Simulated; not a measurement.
# HfLi2N6, r2SCAN with spin-orbit coupling: a self-consistent calculation at fixed positions

Program: an electronic-structure code (development build), plane waves with its own PAW datasets. The cell is a known structure type with other elements put in, at an estimated volume. It was generated, and needn't be a real material.

## Input

Lengths are in Å, energies in eV and positions fractional. Keys for the starting density, mixing and convergence are left out.

```yaml
crystal:
  lattice:
    - [2.314448, 4.008739, 0.0]
    - [-2.314448, 4.008739, 0.0]
    - [0.0, 0.0, 4.321935]
  atoms:
    - { symbol: Hf, position: [0.0, 0.0, 0.0] }
    - { symbol: Li, position: [0.3333, 0.3334, 0.5] }
    - { symbol: Li, position: [0.6667, 0.6666, 0.5] }
    - { symbol: "N", position: [0.0, 0.3278, 0.2554] }
    - { symbol: "N", position: [0.6722, 0.0, 0.2554] }
    - { symbol: "N", position: [0.3278, 0.6722, 0.2554] }
    - { symbol: "N", position: [0.6722, 0.3278, 0.7446] }
    - { symbol: "N", position: [0.3278, 0.0, 0.7446] }
    - { symbol: "N", position: [0.0, 0.6722, 0.7446] }
kpoints:
  mp_grid: { grid: [5, 5, 4], shift: [0.0, 0.0, 0.5] }
magnetization:
  noncollinear: true
  spin_orbit: true
scf:
  occupations: { method: methfessel_paxton, width: 0.0415 }
hamiltonian:
  pseudopotentials: { kind: paw_fr }
  xc: r2scan
basis:
  ecutwfc: 500
```

## Result

- Free energy: -18406.7844 eV per cell, -2045.1983 eV per atom (its zero depends on the PAW datasets)
- Energy extrapolated to zero smearing: -18406.7840 eV per cell
- Valence electrons: 62
- k-points at the start of the run: 30
- Spin: spinor wavefunctions, with every site's spin moment under 0.01 μB

Electrons near each atom are the smooth valence density's integral over a sphere (radii in Å: Hf 1.40, Li 1.40, N 1.02). The spheres may overlap, only waves up to 11 Å⁻¹ are summed, and the values aren't ionic charges.

| Atom | Electrons |
|---|---|
| Hf 1 | 26.39 |
| Li 2 | 5.14 |
| Li 3 | 5.14 |
| N 4 | 4.63 |
| N 5 | 4.63 |
| N 6 | 4.63 |
| N 7 | 4.63 |
| N 8 | 4.63 |
| N 9 | 4.63 |

Long-wave Fourier components of the smooth valence density, as its integral over the cell times exp(-iG·r), in electrons:

| h k l | d, Å | Re | Im |
|---|---|---|---|
| 0 0 1 | 4.322 | 15.5 | 0.00 |
| 0 1 0 | 4.009 | 18.6 | 0.00 |
| 1 0 0 | 4.009 | 18.6 | 0.00 |
| 1 1 0 | 4.009 | 18.6 | 0.00 |
| 0 1 1 | 2.939 | 19.2 | 0.00 |
| 0 1 -1 | 2.939 | 19.2 | 0.00 |
| 1 0 1 | 2.939 | 19.2 | 0.00 |
| 1 0 -1 | 2.939 | 19.2 | 0.00 |
| 1 1 1 | 2.939 | 19.2 | 0.00 |
| 1 1 -1 | 2.939 | 19.2 | 0.00 |
| 1 2 0 | 2.314 | 10.1 | 0.00 |
| 1 -1 0 | 2.314 | 10.1 | 0.00 |
| 2 1 0 | 2.314 | 10.1 | 0.00 |
| 0 0 2 | 2.161 | 2.94 | 0.00 |

A later search on this cell and these settings reached a state 97 meV per atom lower, so the state above isn't the ground state.
